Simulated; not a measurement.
# Rb3Cl6Sc, a composed functional: a self-consistent calculation at fixed positions

Program: an electronic-structure code (development build), plane waves with its own PAW datasets. The cell is a known structure type with other elements put in, at an estimated volume. It was generated, and needn't be a real material.

## Input

Lengths are in Å, energies in eV and positions fractional. Keys for the starting density, mixing and convergence are left out.

```yaml
crystal:
  lattice:
    - [0.0, 5.51782, 5.51782]
    - [5.51782, 0.0, 5.51782]
    - [5.51782, 5.51782, 0.0]
  atoms:
    - { symbol: Rb, position: [0.25, 0.25, 0.25] }
    - { symbol: Rb, position: [0.75, 0.75, 0.75] }
    - { symbol: Rb, position: [0.5, 0.5, 0.5] }
    - { symbol: Cl, position: [0.238, 0.762, 0.762] }
    - { symbol: Cl, position: [0.762, 0.238, 0.762] }
    - { symbol: Cl, position: [0.762, 0.238, 0.238] }
    - { symbol: Cl, position: [0.238, 0.762, 0.238] }
    - { symbol: Cl, position: [0.762, 0.762, 0.238] }
    - { symbol: Cl, position: [0.238, 0.238, 0.762] }
    - { symbol: Sc, position: [0.0, 0.0, 0.0] }
kpoints:
  mp_grid: { grid: [3, 3, 3], shift: [0.0, 0.0, 0.0] }
magnetization:
  spin_polarized: false
scf:
  occupations: { method: fermi_dirac }
  lower_state_search: "off"
hamiltonian:
  pseudopotentials: { kind: paw }
  xc: { exchange: rpbe, correlation: pbe }
basis:
  ecutwfc: 420
```

## Result

- Free energy: -18481.7906 eV per cell, -1848.1791 eV per atom (its zero depends on the PAW datasets)
- Energy extrapolated to zero smearing: -18481.7906 eV per cell
- Valence electrons: 80
- k-points at the start of the run: 4
- Spin: not polarised

Electrons near each atom are the smooth valence density's integral over a sphere (radii in Å: Rb 1.40, Cl 1.28, Sc 1.40). The spheres may overlap, only waves up to 11 Å⁻¹ are summed, and the values aren't ionic charges.

| Atom | Electrons |
|---|---|
| Rb 1 | 7.42 |
| Rb 2 | 7.42 |
| Rb 3 | 7.58 |
| Cl 4 | 6.24 |
| Cl 5 | 6.24 |
| Cl 6 | 6.24 |
| Cl 7 | 6.24 |
| Cl 8 | 6.24 |
| Cl 9 | 6.24 |
| Sc 10 | 9.25 |

Long-wave Fourier components of the smooth valence density, as its integral over the cell times exp(-iG·r), in electrons:

| h k l | d, Å | Re | Im |
|---|---|---|---|
| 0 1 0 | 6.371 | 4.70 | 0.00 |
| 1 0 0 | 6.371 | 4.70 | 0.00 |
| 1 1 1 | 6.371 | 4.70 | 0.00 |
| 0 0 1 | 6.371 | 4.70 | 0.00 |
| 0 1 1 | 5.518 | 13.9 | 0.00 |
| 1 0 1 | 5.518 | 13.9 | 0.00 |
| 1 1 0 | 5.518 | 13.9 | 0.00 |
| 0 1 -1 | 3.902 | 14.4 | 0.00 |
| 1 0 -1 | 3.902 | 14.4 | 0.00 |
| 1 1 2 | 3.902 | 14.4 | 0.00 |
| 1 2 1 | 3.902 | 14.4 | 0.00 |
| 1 -1 0 | 3.902 | 14.4 | 0.00 |
| 2 1 1 | 3.902 | 14.4 | 0.00 |
| 0 1 2 | 3.327 | 1.31 | 0.00 |

This state isn't known to be the ground state.
